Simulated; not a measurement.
# TlCoF6, PBEsol with spin-orbit coupling: a self-consistent calculation at fixed positions

Program: an electronic-structure code (development build), plane waves with its own PAW datasets. The cell is a known structure type with other elements put in, at an estimated volume. It was generated, and needn't be a real material.

## Input

Lengths are in Å, energies in eV and positions fractional. Keys for the starting density, mixing and convergence are left out.

```yaml
crystal:
  lattice:
    - [4.6853267, 0.0, 0.0]
    - [-0.65369503, 4.63950147, 0.0]
    - [-0.65369503, -0.752252, 4.57810795]
  atoms:
    - { symbol: Tl, position: [0.0, 0.0, 0.0] }
    - { symbol: Co, position: [0.5, 0.5, 0.5], spin: 3, spin_axis: [-0.24339, -0.64381, 0.72544] }
    - { symbol: F, position: [0.741, 0.741, 0.086] }
    - { symbol: F, position: [0.086, 0.741, 0.741] }
    - { symbol: F, position: [0.741, 0.086, 0.741] }
    - { symbol: F, position: [0.259, 0.259, 0.914] }
    - { symbol: F, position: [0.259, 0.914, 0.259] }
    - { symbol: F, position: [0.914, 0.259, 0.259] }
kpoints:
  mp_grid: { grid: [4, 4, 4], shift: [0.0, 0.0, 0.0] }
magnetization:
  noncollinear: true
  spin_orbit: true
scf:
  occupations: { method: gaussian, width: 0.1513 }
hamiltonian:
  pseudopotentials: { kind: paw_fr }
  xc: pbesol
basis:
  ecutwfc: 420
```

## Result

- Free energy: -21205.6796 eV per cell, -2650.7100 eV per atom (its zero depends on the PAW datasets)
- Energy extrapolated to zero smearing: -21205.6503 eV per cell
- Valence electrons: 72
- k-points at the start of the run: 36
- Spin: spinor wavefunctions
- Total spin moment of the cell: about (0.6, -1.8, 0.8) μB

Electrons near each atom are the smooth valence density's integral over a sphere (radii in Å: Tl 1.40, Co 1.39, F 0.96). The spheres may overlap, only waves up to 11 Å⁻¹ are summed, and the values aren't ionic charges. The spin moments are the program's own, under a smooth weight round each atom that overlaps its neighbours', so an atom can show some of a neighbour's spin and they needn't add up to the total.

| Atom | Electrons | Spin moment (x, y, z), μB |
|---|---|---|
| Tl 1 | 15.48 | -0.05, 0.15, -0.06 |
| Co 2 | 15.43 | 0.65, -1.98, 0.85 |
| F 3 | 6.87 | -0.01, 0.04, -0.02 |
| F 4 | 6.87 | -0.01, 0.04, -0.02 |
| F 5 | 6.87 | -0.01, 0.05, -0.02 |
| F 6 | 6.87 | -0.01, 0.04, -0.02 |
| F 7 | 6.87 | -0.01, 0.05, -0.02 |
| F 8 | 6.87 | -0.01, 0.04, -0.02 |

Long-wave Fourier components of the smooth valence density, as its integral over the cell times exp(-iG·r), in electrons:

| h k l | d, Å | Re | Im |
|---|---|---|---|
| 0 1 0 | 4.578 | 4.32 | 0.00 |
| 1 0 0 | 4.578 | 4.31 | 0.00 |
| 0 0 1 | 4.578 | 4.31 | 0.00 |
| 1 -1 0 | 3.537 | 19.6 | 0.00 |
| 1 0 -1 | 3.537 | 19.6 | 0.00 |
| 0 1 -1 | 3.537 | 19.6 | 0.00 |
| 0 1 1 | 3.003 | 18.5 | 0.00 |
| 1 1 0 | 3.003 | 18.5 | 0.00 |
| 1 0 1 | 3.003 | 18.5 | 0.00 |
| 1 -1 -1 | 2.799 | 3.88 | 0.00 |
| 1 1 -1 | 2.799 | 3.88 | 0.00 |
| 1 -1 1 | 2.799 | 3.88 | 0.00 |
| 1 1 1 | 2.297 | -30.7 | 0.00 |
| 0 2 0 | 2.289 | 1.81 | 0.00 |

This state isn't known to be the ground state.
